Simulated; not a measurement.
# O4CuEr2, PBE: a self-consistent calculation at fixed positions

Program: an electronic-structure code (development build), plane waves with its own PAW datasets. The cell is a known structure type with other elements put in, then strained and with its atoms displaced. It was generated, and needn't be a real material.

## Input

Lengths are in Å, energies in eV and positions fractional. Keys for the starting density, mixing and convergence are left out.

```yaml
crystal:
  lattice:
    - [0.008345, 3.848717, 0.085953]
    - [3.834895, 0.008345, 0.005956]
    - [1.912418, 1.79573, -5.681689]
  atoms:
    - { symbol: O, position: [0.532667, 0.014277, 0.932214] }
    - { symbol: O, position: [0.989409, 0.554123, 0.029721] }
    - { symbol: O, position: [0.787622, 0.292547, 0.462373] }
    - { symbol: O, position: [0.263324, 0.801407, 0.455716] }
    - { symbol: Cu, position: [0.960931, 0.088914, 0.977003] }
    - { symbol: Er, position: [0.418428, 0.347077, 0.271028] }
    - { symbol: Er, position: [0.626774, 0.656514, 0.757444] }
kpoints:
  mp_grid: { grid: [5, 5, 3], shift: [0.0, 0.5, 0.5] }
magnetization:
  spin_polarized: false
scf:
  occupations: { method: fermi_dirac }
  lower_state_search: "off"
hamiltonian:
  pseudopotentials: { kind: paw }
  xc: pbe
basis:
  ecutwfc: 420
```

## Result

- Free energy: -33070.1028 eV per cell, -4724.3004 eV per atom (its zero depends on the PAW datasets)
- Energy extrapolated to zero smearing: -33069.6012 eV per cell
- Valence electrons: 87
- k-points at the start of the run: 38
- Spin: not polarised

Electrons near each atom are the smooth valence density's integral over a sphere (radii in Å: O 0.95, Cu 1.40, Er 1.40). The spheres may overlap, only waves up to 11 Å⁻¹ are summed, and the values aren't ionic charges.

| Atom | Electrons |
|---|---|
| O 1 | 5.81 |
| O 2 | 5.70 |
| O 3 | 5.61 |
| O 4 | 5.62 |
| Cu 5 | 19.40 |
| Er 6 | 20.36 |
| Er 7 | 20.24 |

Long-wave Fourier components of the smooth valence density, as the integral over the cell of the density times exp(-iG·r), in electrons:

| h k l | d, Å | Re | Im |
|---|---|---|---|
| 0 0 1 | 5.723 | 15.2 | 1.02 |
| 1 0 0 | 3.696 | -9.60 | 8.77 |
| 0 1 0 | 3.639 | -4.52 | -6.93 |
| 0 1 1 | 3.633 | -11.2 | 0.45 |
| 1 0 1 | 3.596 | -4.56 | 8.38 |
| 0 0 2 | 2.862 | 0.51 | 15.1 |
| 1 0 -1 | 2.772 | 31.8 | 4.29 |
| 1 1 1 | 2.721 | 23.8 | -5.89 |
| 1 -1 0 | 2.710 | 18.7 | 4.31 |
| 0 1 -1 | 2.709 | 32.5 | -8.35 |
| 0 1 2 | 2.701 | 29.7 | -1.28 |
| 1 0 2 | 2.649 | 34.5 | -3.48 |
| 1 1 0 | 2.491 | 10.7 | -5.16 |
| 1 -1 -1 | 2.478 | 18.4 | 6.71 |

This state isn't known to be the ground state. Spin polarisation was switched off, and a magnetic state may lie much lower.
